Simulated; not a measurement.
# Rh4Zr2, r2SCAN0: a self-consistent calculation at fixed positions

Program: an electronic-structure code (development build), plane waves with its own PAW datasets. The cell is a known structure type with other elements put in, then strained and with its atoms displaced. It was generated, and needn't be a real material.

## Input

Lengths are in Å, energies in eV and positions fractional. Keys for the starting density, mixing and convergence are left out.

```yaml
crystal:
  lattice:
    - [-0.002083, 3.623168, 3.598535]
    - [3.628563, 0.033936, 3.562516]
    - [3.66261, 3.621196, -0.000112]
  atoms:
    - { symbol: Rh, position: [0.608672, 0.610572, 0.621624] }
    - { symbol: Rh, position: [0.116402, 0.644466, 0.589938] }
    - { symbol: Rh, position: [0.555583, 0.625771, 0.186995] }
    - { symbol: Rh, position: [0.683117, 0.10112, 0.594457] }
    - { symbol: Zr, position: [0.982925, 0.971475, 0.011414] }
    - { symbol: Zr, position: [0.223992, 0.275314, 0.25815] }
kpoints:
  mp_grid: { grid: [3, 3, 3], shift: [0, 0, 0] }
magnetization:
  spin_polarized: false
scf:
  occupations: { method: fermi_dirac, width: 0.0167 }
hamiltonian:
  pseudopotentials: { kind: paw }
  xc: r2scan0
basis:
  ecutwfc: 500
```

## Result

The hybrid ran on the mesh above. Its free energy and density were then corrected to a 4×4×4 mesh, by adding the change that an r2SCAN run showed between the two meshes.

- Free energy: -34044.7991 eV per cell, -5674.1332 eV per atom (its zero depends on the PAW datasets)
- Valence electrons: 92
- k-points at the start of the run: 14
- Spin: not polarised

Electrons near each atom are the smooth valence density's integral over a sphere (radii in Å: Rh 1.40, Zr 1.40). The spheres may overlap, only waves up to 11 Å⁻¹ are summed, and the values aren't ionic charges.

| Atom | Electrons |
|---|---|
| Rh 1 | 16.78 |
| Rh 2 | 17.07 |
| Rh 3 | 17.02 |
| Rh 4 | 16.86 |
| Zr 5 | 10.00 |
| Zr 6 | 10.02 |

Long-wave Fourier components of the smooth valence density, as its integral over the cell times exp(-iG·r), in electrons:

| h k l | d, Å | Re | Im |
|---|---|---|---|
| 1 0 0 | 4.185 | -9.06 | 9.20 |
| 1 1 1 | 4.181 | -11.1 | -8.77 |
| 0 0 1 | 4.181 | -19.1 | 2.94 |
| 0 1 0 | 4.129 | -10.4 | 14.0 |
| 0 1 1 | 3.646 | 3.30 | 0.75 |
| 1 0 1 | 3.605 | -4.48 | -0.79 |
| 1 1 0 | 3.580 | 10.6 | 2.99 |
| 1 1 2 | 2.575 | 9.42 | 6.10 |
| 1 0 -1 | 2.568 | 10.9 | -7.55 |
| 2 1 1 | 2.553 | 7.99 | -1.97 |
| 1 -1 0 | 2.552 | 9.48 | 8.16 |
| 1 2 1 | 2.542 | 9.27 | -2.43 |
| 0 1 -1 | 2.528 | 9.09 | -4.77 |
| 0 1 2 | 2.202 | 18.5 | 9.30 |

This state isn't known to be the ground state.
